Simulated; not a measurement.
# CsAs3Zn4, a composed functional: a self-consistent calculation at fixed positions

Program: an electronic-structure code (development build), plane waves with its own PAW datasets. The cell is a known structure type with other elements put in, then strained and with its atoms displaced. It was generated, and needn't be a real material.

## Input

Lengths are in Å, energies in eV and positions fractional. Keys for the starting density, mixing and convergence are left out.

```yaml
crystal:
  lattice:
    - [4.183083, 0.014027, -0.023657]
    - [0.014027, 4.149488, 0.005975]
    - [-0.059834, 0.015113, 10.645407]
  atoms:
    - { symbol: Cs, position: [0.97591, 0.011811, 0.48777] }
    - { symbol: As, position: [0.499078, 0.500555, 0.284219] }
    - { symbol: As, position: [0.503429, 0.524666, 0.722989] }
    - { symbol: As, position: [0.005117, 0.017355, 0.014226] }
    - { symbol: Zn, position: [0.998423, 0.503707, 0.154349] }
    - { symbol: Zn, position: [0.483665, 0.99531, 0.161684] }
    - { symbol: Zn, position: [0.038506, 0.490571, 0.852291] }
    - { symbol: Zn, position: [0.486663, 0.007459, 0.850528] }
kpoints:
  mp_grid: { grid: [3, 3, 1], shift: [0, 0, 0] }
magnetization:
  spin_polarized: false
scf:
  occupations: { method: fermi_dirac, width: 0.0545 }
hamiltonian:
  pseudopotentials: { kind: paw }
  xc: { exchange: pbe, correlation: pbe, exx: { coeff: 0.45, omega: 0.2 } }
basis:
  ecutwfc: 420
```

## Result

The hybrid ran on the mesh above. Its free energy and density were then corrected to a 4×4×2 mesh, by adding the change that a PBE run showed between the two meshes.

- Free energy: -33534.0618 eV per cell, -4191.7577 eV per atom (its zero depends on the PAW datasets)
- Valence electrons: 102
- k-points at the start of the run: 5
- Spin: not polarised

Electrons near each atom are the smooth valence density's integral over a sphere (radii in Å: Cs 1.40, As 1.40, Zn 1.40). The spheres may overlap, only waves up to 11 Å⁻¹ are summed, and the values aren't ionic charges.

| Atom | Electrons |
|---|---|
| Cs 1 | 6.71 |
| As 2 | 14.30 |
| As 3 | 14.22 |
| As 4 | 14.35 |
| Zn 5 | 11.32 |
| Zn 6 | 11.33 |
| Zn 7 | 11.24 |
| Zn 8 | 11.26 |

Long-wave Fourier components of the smooth valence density, as its integral over the cell times exp(-iG·r), in electrons:

| h k l | d, Å | Re | Im |
|---|---|---|---|
| 0 0 1 | 10.645 | 27.2 | -2.57 |
| 0 0 2 | 5.322 | -20.0 | 0.61 |
| 1 0 0 | 4.183 | -7.61 | -3.53 |
| 0 1 0 | 4.149 | -7.28 | -0.28 |
| 1 0 -1 | 3.908 | 10.6 | -1.86 |
| 1 0 1 | 3.878 | 13.4 | -4.89 |
| 0 1 1 | 3.870 | 10.5 | -3.07 |
| 0 1 -1 | 3.862 | 11.8 | -0.10 |
| 0 0 3 | 3.548 | -16.2 | -1.56 |
| 1 0 -2 | 3.307 | 33.0 | 4.06 |
| 0 1 2 | 3.277 | 34.4 | -4.95 |
| 1 0 2 | 3.271 | 36.6 | -1.61 |
| 0 1 -2 | 3.268 | 30.9 | -0.88 |
| 1 1 0 | 2.956 | -0.56 | -2.74 |

This state isn't known to be the ground state.
